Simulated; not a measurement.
# Os2O4, PBE +U with spin-orbit coupling: a self-consistent calculation at fixed positions

Program: an electronic-structure code (development build), plane waves with its own PAW datasets. The cell is a known structure type with other elements put in, at an estimated volume. It was generated, and needn't be a real material.

## Input

Lengths are in Å, energies in eV and positions fractional. Keys for the starting density, mixing and convergence are left out.

```yaml
crystal:
  lattice:
    - [4.62137024, 0.0, 0.0]
    - [0.0, 4.62137024, 0.0]
    - [0.0, 0.0, 3.03786548]
  atoms:
    - { symbol: Os, position: [0.0, 0.0, 0.0] }
    - { symbol: Os, position: [0.5, 0.5, 0.5] }
    - { symbol: O, position: [0.304, 0.304, 0.0] }
    - { symbol: O, position: [0.696, 0.696, 0.0] }
    - { symbol: O, position: [0.804, 0.196, 0.5] }
    - { symbol: O, position: [0.196, 0.804, 0.5] }
kpoints:
  mp_grid: { grid: [4, 4, 6], shift: [0.0, 0.0, 0.5] }
magnetization:
  noncollinear: true
  spin_orbit: true
scf:
  occupations: { method: gaussian, width: 0.0324 }
hamiltonian:
  pseudopotentials: { kind: paw_fr }
  xc: pbe
  hubbard:
    projectors: all-electron-ortho-atomic
    sites: [{ species: Os, l: d, u: 4.11, j: 0.7 }]
basis:
  ecutwfc: 420
```

## Result

- Free energy: -25086.9865 eV per cell, -4181.1644 eV per atom (its zero depends on the PAW datasets)
- Energy extrapolated to zero smearing: -25086.9863 eV per cell
- Valence electrons: 56
- k-points at the start of the run: 18
- Spin: spinor wavefunctions, with every site's spin moment under 0.01 μB

Electrons near each atom are the smooth valence density's integral over a sphere (radii in Å: Os 1.40, O 0.95). The spheres may overlap, only waves up to 11 Å⁻¹ are summed, and the values aren't ionic charges.

| Atom | Electrons |
|---|---|
| Os 1 | 15.42 |
| Os 2 | 15.42 |
| O 3 | 5.82 |
| O 4 | 5.82 |
| O 5 | 5.82 |
| O 6 | 5.82 |

Eigenvalues of the Hubbard occupation matrices (spin and orbital together):

- Os 1 5d: 0.36 0.36 0.37 0.37 0.39 0.39 0.93 0.93 0.98 0.98
- Os 2 5d: 0.36 0.36 0.37 0.37 0.39 0.39 0.93 0.93 0.98 0.98

Long-wave Fourier components of the smooth valence density, as its integral over the cell times exp(-iG·r), in electrons:

| h k l | d, Å | Re | Im |
|---|---|---|---|
| 1 1 0 | 3.268 | 21.3 | 0.00 |
| 1 -1 0 | 3.268 | 21.3 | 0.00 |
| 0 1 1 | 2.538 | 9.62 | 0.00 |
| 0 1 -1 | 2.538 | 9.62 | 0.00 |
| 1 0 1 | 2.538 | 9.62 | 0.00 |
| 1 0 -1 | 2.538 | 9.62 | 0.00 |
| 0 2 0 | 2.311 | 2.03 | 0.00 |
| 2 0 0 | 2.311 | 2.03 | 0.00 |
| 1 1 1 | 2.225 | -12.1 | 0.00 |
| 1 1 -1 | 2.225 | -12.1 | 0.00 |
| 1 -1 1 | 2.225 | 12.1 | 0.00 |
| 1 -1 -1 | 2.225 | 12.1 | 0.00 |
| 1 2 0 | 2.067 | 7.51 | 0.00 |
| 1 -2 0 | 2.067 | -7.51 | 0.00 |

A later search on this cell and these settings reached a lower state, so the state above isn't the ground state.
